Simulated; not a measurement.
# Tl4Se6, PBE: a self-consistent calculation at fixed positions

Program: an electronic-structure code (development build), plane waves with its own PAW datasets. The cell is a known structure type with other elements put in, then strained and with its atoms displaced. It was generated, and needn't be a real material.

## Input

Lengths are in Å, energies in eV and positions fractional. Keys for the starting density, mixing and convergence are left out.

```yaml
crystal:
  lattice:
    - [0.03595, 4.025513, 0.028526]
    - [7.150412, -1.94861, -0.004575]
    - [0.870985, -0.06189, -9.868524]
  atoms:
    - { symbol: Tl, position: [0.646259, 0.22287, 0.566836] }
    - { symbol: Tl, position: [0.342085, 0.763839, 0.458514] }
    - { symbol: Tl, position: [0.231525, 0.401197, 0.873745] }
    - { symbol: Tl, position: [0.79131, 0.602216, 0.13783] }
    - { symbol: Se, position: [0.017887, 0.070416, 0.709104] }
    - { symbol: Se, position: [0.983427, 0.923036, 0.281098] }
    - { symbol: Se, position: [0.780579, 0.555386, 0.680742] }
    - { symbol: Se, position: [0.221795, 0.436139, 0.356747] }
    - { symbol: Se, position: [0.404796, 0.759336, 0.950755] }
    - { symbol: Se, position: [0.658654, 0.249509, 0.029016] }
kpoints:
  mp_grid: { grid: [5, 3, 2], shift: [0.5, 0.5, 0.5] }
magnetization:
  spin_polarized: false
scf:
  occupations: { method: fermi_dirac }
  lower_state_search: "off"
hamiltonian:
  pseudopotentials: { kind: paw }
  xc: pbe
basis:
  ecutwfc: 420
```

## Result

- Free energy: -78590.3311 eV per cell, -7859.0331 eV per atom (its zero depends on the PAW datasets)
- Energy extrapolated to zero smearing: -78590.2604 eV per cell
- Valence electrons: 148
- k-points at the start of the run: 15
- Spin: not polarised

Electrons near each atom are the smooth valence density's integral over a sphere (radii in Å: Tl 1.40, Se 1.40). The spheres may overlap, only waves up to 11 Å⁻¹ are summed, and the values aren't ionic charges.

| Atom | Electrons |
|---|---|
| Tl 1 | 11.30 |
| Tl 2 | 11.22 |
| Tl 3 | 11.27 |
| Tl 4 | 11.18 |
| Se 5 | 14.94 |
| Se 6 | 14.82 |
| Se 7 | 14.87 |
| Se 8 | 14.86 |
| Se 9 | 14.84 |
| Se 10 | 14.87 |

Long-wave Fourier components of the smooth valence density, as its integral over the cell times exp(-iG·r), in electrons:

| h k l | d, Å | Re | Im |
|---|---|---|---|
| 0 0 1 | 9.869 | 0.44 | 4.79 |
| 0 1 0 | 7.141 | -15.6 | 0.14 |
| 0 1 1 | 6.039 | 7.85 | -0.39 |
| 0 1 -1 | 5.561 | -17.8 | 1.11 |
| 0 0 2 | 4.934 | 0.93 | 2.09 |
| 0 1 2 | 4.235 | -16.0 | -7.15 |
| 0 1 -2 | 3.904 | 2.62 | 1.29 |
| 1 0 0 | 3.893 | 5.63 | 2.73 |
| 1 -1 0 | 3.855 | 2.22 | 2.02 |
| 1 -1 -1 | 3.636 | -5.70 | 1.41 |
| 1 0 1 | 3.634 | -19.1 | 2.76 |
| 1 0 -1 | 3.609 | -6.54 | 9.43 |
| 0 2 0 | 3.570 | -2.66 | 1.50 |
| 1 -1 1 | 3.546 | -6.91 | -1.19 |

This state isn't known to be the ground state.
